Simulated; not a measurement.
# Al4Li4O8, a composed functional: a self-consistent calculation at fixed positions

Program: an electronic-structure code (development build), plane waves with its own PAW datasets. The cell is disordered. It was generated, and needn't be a real material.

## Input

Lengths are in Å, energies in eV and positions fractional. Keys for the starting density, mixing and convergence are left out.

```yaml
crystal:
  lattice:
    - [4.088256, 0.491524, 0.525534]
    - [0.404625, 7.303136, 0.899314]
    - [0.115029, 0.196618, 6.558333]
  atoms:
    - { symbol: Al, position: [0.05261, 0.25247, 0.513148] }
    - { symbol: Al, position: [0.202227, 0.378102, 0.102913] }
    - { symbol: Al, position: [0.074114, 0.813431, 0.223374] }
    - { symbol: Al, position: [0.546433, 0.026525, 0.670375] }
    - { symbol: Li, position: [0.835946, 0.699104, 0.9208] }
    - { symbol: Li, position: [0.625182, 0.591566, 0.316658] }
    - { symbol: Li, position: [0.545514, 0.013099, 0.073351] }
    - { symbol: Li, position: [0.422243, 0.568583, 0.726668] }
    - { symbol: O, position: [0.958083, 0.470698, 0.714584] }
    - { symbol: O, position: [0.540546, 0.158249, 0.346356] }
    - { symbol: O, position: [0.97826, 0.126628, 0.242858] }
    - { symbol: O, position: [0.107737, 0.553357, 0.447483] }
    - { symbol: O, position: [0.058073, 0.135869, 0.95977] }
    - { symbol: O, position: [0.723818, 0.289029, 0.838478] }
    - { symbol: O, position: [0.525442, 0.330136, 0.525425] }
    - { symbol: O, position: [0.201066, 0.959216, 0.462628] }
kpoints:
  mp_grid: { grid: [5, 3, 3], shift: [0.0, 0.5, 0.5] }
magnetization:
  spin_polarized: false
scf:
  occupations: { method: fermi_dirac }
  lower_state_search: "off"
hamiltonian:
  pseudopotentials: { kind: paw }
  xc: { exchange: slater, correlation: lda }
basis:
  ecutwfc: 420
```

## Result

- Free energy: -7284.0900 eV per cell, -455.2556 eV per atom (its zero depends on the PAW datasets)
- Energy extrapolated to zero smearing: -7283.9733 eV per cell
- Valence electrons: 72
- k-points at the start of the run: 23
- Spin: not polarised

Electrons near each atom are the smooth valence density's integral over a sphere (radii in Å: Al 1.40, Li 1.40, O 0.95). The spheres may overlap, only waves up to 11 Å⁻¹ are summed, and the values aren't ionic charges.

| Atom | Electrons |
|---|---|
| Al 1 | 2.26 |
| Al 2 | 1.79 |
| Al 3 | 1.91 |
| Al 4 | 1.88 |
| Li 5 | 2.72 |
| Li 6 | 2.85 |
| Li 7 | 2.91 |
| Li 8 | 2.77 |
| O 9 | 5.44 |
| O 10 | 5.49 |
| O 11 | 5.47 |
| O 12 | 5.49 |
| O 13 | 5.39 |
| O 14 | 5.38 |
| O 15 | 5.52 |
| O 16 | 5.47 |

Long-wave Fourier components of the smooth valence density, as the integral over the cell of the density times exp(-iG·r), in electrons:

| h k l | d, Å | Re | Im |
|---|---|---|---|
| 0 1 0 | 7.179 | -0.17 | -18.5 |
| 0 0 1 | 6.437 | -10.0 | -1.84 |
| 0 1 1 | 5.132 | 6.64 | -12.0 |
| 0 1 -1 | 4.513 | 5.13 | 11.2 |
| 1 0 0 | 4.047 | 6.25 | 0.57 |
| 1 1 0 | 3.810 | 4.63 | -1.47 |
| 1 0 1 | 3.632 | 0.71 | 8.70 |
| 0 2 0 | 3.590 | 5.15 | -10.1 |
| 1 1 1 | 3.580 | 2.03 | -8.53 |
| 0 2 1 | 3.322 | -17.9 | -4.82 |
| 1 -1 0 | 3.296 | -5.81 | -6.45 |
| 1 0 -1 | 3.252 | 9.51 | 6.00 |
| 0 0 2 | 3.218 | 2.78 | 11.2 |
| 0 1 2 | 3.089 | 7.79 | 2.82 |

This state isn't known to be the ground state.
